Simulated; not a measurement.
# Re2Cl2Br2H2, r2SCAN with spin-orbit coupling: a self-consistent calculation at fixed positions

Program: an electronic-structure code (development build), plane waves with its own PAW datasets. The cell is a known structure type with other elements put in, at an estimated volume. It was generated, and needn't be a real material.

## Input

Lengths are in Å, energies in eV and positions fractional. Keys for the starting density, mixing and convergence are left out.

```yaml
crystal:
  lattice:
    - [0.0, 4.097431, 0.0]
    - [5.556488, -2.048715, 0.0]
    - [-2.170247, 2.048715, -6.577614]
  atoms:
    - { symbol: Re, position: [0.1719, 0.103, 0.7592], spin: 2, spin_axis: [-0.30046, 0.28364, -0.91064] }
    - { symbol: Re, position: [0.8281, 0.897, 0.2408], spin: -2, spin_axis: [-0.30046, 0.28364, -0.91064] }
    - { symbol: Cl, position: [0.4332, 0.6754, 0.809] }
    - { symbol: Cl, position: [0.5668, 0.3246, 0.191] }
    - { symbol: Br, position: [0.198, 0.805, 0.409] }
    - { symbol: Br, position: [0.802, 0.195, 0.591] }
    - { symbol: H, position: [0.108, 0.626, 0.41] }
    - { symbol: H, position: [0.892, 0.374, 0.59] }
kpoints:
  mp_grid: { grid: [5, 4, 3], shift: [0.5, 0.0, 0.5] }
magnetization:
  noncollinear: true
  spin_orbit: true
scf:
  occupations: { method: fermi_dirac }
hamiltonian:
  pseudopotentials: { kind: paw_fr }
  xc: r2scan
basis:
  ecutwfc: 500
```

## Result

- Free energy: -29467.4986 eV per cell, -3683.4373 eV per atom (its zero depends on the PAW datasets)
- Energy extrapolated to zero smearing: -29467.4247 eV per cell
- Valence electrons: 60
- k-points at the start of the run: 60
- Spin: spinor wavefunctions
- Total spin moment of the cell: about (0.0, 0.0, 0.0) μB

Electrons near each atom are the smooth valence density's integral over a sphere (radii in Å: Re 1.40, Cl 1.28, Br 1.40, H 0.66). The spheres may overlap, only waves up to 11 Å⁻¹ are summed, and the values aren't ionic charges. The spin moments are the program's own, under a smooth weight round each atom that overlaps its neighbours', so an atom can show some of a neighbour's spin and they needn't add up to the total.

| Atom | Electrons | Spin moment (x, y, z), μB |
|---|---|---|
| Re 1 | 13.47 | -0.39, 0.38, -1.22 |
| Re 2 | 13.47 | 0.39, -0.38, 1.22 |
| Cl 3 | 6.14 | -0.01, 0.01, -0.04 |
| Cl 4 | 6.14 | 0.01, -0.01, 0.04 |
| Br 5 | 6.99 | 0.01, 0.00, 0.01 |
| Br 6 | 6.99 | -0.01, 0.00, -0.01 |
| H 7 | 1.26 | 0.00, 0.00, -0.01 |
| H 8 | 1.26 | 0.00, 0.00, 0.01 |

Long-wave Fourier components of the smooth valence density, as its integral over the cell times exp(-iG·r), in electrons:

| h k l | d, Å | Re | Im |
|---|---|---|---|
| 0 0 1 | 6.578 | -5.12 | 0.00 |
| 0 1 0 | 5.277 | 16.5 | 0.00 |
| 0 1 -1 | 4.940 | -13.3 | 0.00 |
| 1 0 0 | 3.785 | 4.56 | 0.00 |
| 1 -1 1 | 3.785 | 4.56 | 0.00 |
| 0 1 1 | 3.602 | 6.60 | 0.00 |
| 1 0 1 | 3.562 | 11.0 | 0.00 |
| 1 -1 0 | 3.562 | 11.0 | 0.00 |
| 0 1 -2 | 3.292 | -1.06 | 0.00 |
| 0 0 2 | 3.289 | -20.6 | 0.00 |
| 1 0 -1 | 3.057 | -18.6 | 0.00 |
| 1 -1 2 | 3.057 | -18.6 | 0.00 |
| 0 2 -1 | 2.767 | -18.2 | 0.00 |
| 1 1 0 | 2.746 | 7.02 | 0.00 |

This state isn't known to be the ground state.
